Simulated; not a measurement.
# Au3In3Nd3, PBEsol: a self-consistent calculation at fixed positions

Program: an electronic-structure code (development build), plane waves with its own PAW datasets. The cell is disordered. It was generated, and needn't be a real material.

## Input

Lengths are in Å, energies in eV and positions fractional. Keys for the starting density, mixing and convergence are left out.

```yaml
crystal:
  lattice:
    - [5.774105, -0.126459, -0.100431]
    - [-0.081955, 5.979952, 1.144384]
    - [-1.003033, -0.403866, 6.53105]
  atoms:
    - { symbol: Au, position: [0.789794, 0.263585, 0.290315] }
    - { symbol: Au, position: [0.407023, 0.813122, 0.814763] }
    - { symbol: Au, position: [0.786818, 0.587635, 0.98358] }
    - { symbol: In, position: [0.758638, 0.820335, 0.299478] }
    - { symbol: In, position: [0.164757, 0.021132, 0.468325] }
    - { symbol: In, position: [0.142195, 0.862165, 0.100759] }
    - { symbol: Nd, position: [0.292491, 0.347302, 0.998649] }
    - { symbol: Nd, position: [0.294807, 0.514725, 0.475132] }
    - { symbol: Nd, position: [0.755052, 0.189841, 0.746676] }
kpoints:
  mp_grid: { grid: [3, 3, 3], shift: [0.0, 0.0, 0.0] }
magnetization:
  spin_polarized: false
scf:
  occupations: { method: cold, width: 0.0135 }
  lower_state_search: "off"
hamiltonian:
  pseudopotentials: { kind: paw }
  xc: pbesol
basis:
  ecutwfc: 420
```

## Result

- Free energy: -77300.2371 eV per cell, -8588.9152 eV per atom (its zero depends on the PAW datasets)
- Energy extrapolated to zero smearing: -77300.2367 eV per cell
- Valence electrons: 138
- k-points at the start of the run: 14
- Spin: not polarised

Electrons near each atom are the smooth valence density's integral over a sphere (radii in Å: Au 1.40, In 1.40, Nd 1.40). The spheres may overlap, only waves up to 11 Å⁻¹ are summed, and the values aren't ionic charges.

| Atom | Electrons |
|---|---|
| Au 1 | 17.94 |
| Au 2 | 17.97 |
| Au 3 | 18.01 |
| In 4 | 11.56 |
| In 5 | 11.72 |
| In 6 | 11.77 |
| Nd 7 | 11.57 |
| Nd 8 | 11.59 |
| Nd 9 | 11.52 |

Long-wave Fourier components of the smooth valence density, as its integral over the cell times exp(-iG·r), in electrons:

| h k l | d, Å | Re | Im |
|---|---|---|---|
| 0 0 1 | 6.477 | 13.8 | -9.00 |
| 0 1 0 | 6.038 | 0.26 | 5.95 |
| 1 0 0 | 5.694 | 1.55 | 5.70 |
| 0 1 1 | 4.715 | -18.9 | 14.0 |
| 1 0 -1 | 4.673 | -15.2 | 26.3 |
| 1 -1 0 | 4.179 | -7.12 | -1.12 |
| 0 1 -1 | 4.168 | -5.30 | 12.6 |
| 1 1 0 | 4.107 | 17.0 | -15.6 |
| 1 0 1 | 3.966 | 9.88 | -12.1 |
| 1 -1 -1 | 3.895 | 9.48 | -4.60 |
| 1 1 -1 | 3.524 | -22.7 | -5.80 |
| 1 1 1 | 3.416 | -3.87 | -10.8 |
| 0 0 2 | 3.239 | 2.84 | 19.9 |
| 1 -1 1 | 3.223 | -7.87 | -26.1 |

This state isn't known to be the ground state.
